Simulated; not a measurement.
# V4O6, r2SCAN: a self-consistent calculation at fixed positions

Program: an electronic-structure code (development build), plane waves with its own PAW datasets. The cell is strained, with displaced atoms. It was generated, and needn't be a real material.

## Input

Lengths are in Å, energies in eV and positions fractional. Keys for the starting density, mixing and convergence are left out.

```yaml
crystal:
  lattice:
    - [5.58910109, 0.05300983, -0.06616221]
    - [3.34216926, 4.26651285, 0.03333675]
    - [3.2656757, 1.67061227, 4.07118776]
  atoms:
    - { symbol: V, position: [0.09757694, 0.10212866, 0.11015908], spin: 2.0 }
    - { symbol: V, position: [0.39584541, 0.411858, 0.3922001], spin: 2.0 }
    - { symbol: V, position: [0.89054818, 0.89927689, 0.90324143], spin: 2.0 }
    - { symbol: V, position: [0.60885216, 0.59829541, 0.59402106], spin: 2.0 }
    - { symbol: O, position: [0.69327563, 0.80548587, 0.25281179], spin: 0.0 }
    - { symbol: O, position: [0.26117775, 0.69574041, 0.79923597], spin: 0.0 }
    - { symbol: O, position: [0.79657448, 0.24722688, 0.69379551], spin: 0.0 }
    - { symbol: O, position: [0.29922986, 0.18601972, 0.76370869], spin: 0.0 }
    - { symbol: O, position: [0.75210593, 0.29935385, 0.19450955], spin: 0.0 }
    - { symbol: O, position: [0.20103694, 0.7448211, 0.30139765], spin: 0.0 }
kpoints:
  mp_grid: { grid: [5, 5, 5], shift: [0.0, 0.5, 0.0] }
magnetization:
  spin_polarized: true
scf:
  occupations: { method: gaussian, width: 0.1823 }
hamiltonian:
  pseudopotentials: { kind: paw }
  xc: r2scan
basis:
  ecutwfc: 500
```

## Result

- Free energy: -15048.1371 eV per cell, -1504.8137 eV per atom (its zero depends on the PAW datasets)
- Energy extrapolated to zero smearing: -15048.1017 eV per cell
- Valence electrons: 88
- k-points at the start of the run: 63
- Spin: collinear
- Total spin moment of the cell: about -0.1 μB

Electrons near each atom are the smooth valence density's integral over a sphere (radii in Å: V 1.40, O 0.95). The spheres may overlap, only waves up to 11 Å⁻¹ are summed, and the values aren't ionic charges. The spin moments are the program's own, from other spheres that don't overlap.

| Atom | Electrons | Spin moment, μB |
|---|---|---|
| V 1 | 18.24 | 0.42 |
| V 2 | 17.90 | 0.42 |
| V 3 | 17.72 | -0.52 |
| V 4 | 18.41 | -0.38 |
| O 5 | 6.71 | 0.05 |
| O 6 | 6.44 | 0.05 |
| O 7 | 6.99 | 0.04 |
| O 8 | 6.45 | -0.05 |
| O 9 | 6.61 | -0.05 |
| O 10 | 7.15 | -0.04 |

Long-wave Fourier components of the smooth valence density, as the integral over the cell of the density times exp(-iG·r), in electrons:

| h k l | d, Å | Re | Im |
|---|---|---|---|
| 1 1 1 | 4.723 | -0.86 | 0.04 |
| 1 0 0 | 4.113 | -0.40 | 0.75 |
| 0 0 1 | 4.081 | 0.08 | -1.32 |
| 0 1 0 | 3.906 | -0.20 | 0.47 |
| 1 1 0 | 3.691 | 20.3 | -0.54 |
| 0 1 1 | 3.602 | 20.5 | -0.37 |
| 1 0 1 | 3.557 | 18.6 | -0.58 |
| 2 1 1 | 2.765 | -34.3 | -1.18 |
| 1 1 2 | 2.708 | -33.0 | -0.88 |
| 1 2 1 | 2.656 | -32.2 | 0.92 |
| 1 0 -1 | 2.506 | 20.7 | 0.16 |
| 0 1 -1 | 2.397 | 20.2 | -1.18 |
| 1 -1 0 | 2.384 | 19.6 | 1.35 |
| 2 2 1 | 2.381 | -0.27 | -0.82 |

This state isn't known to be the ground state.
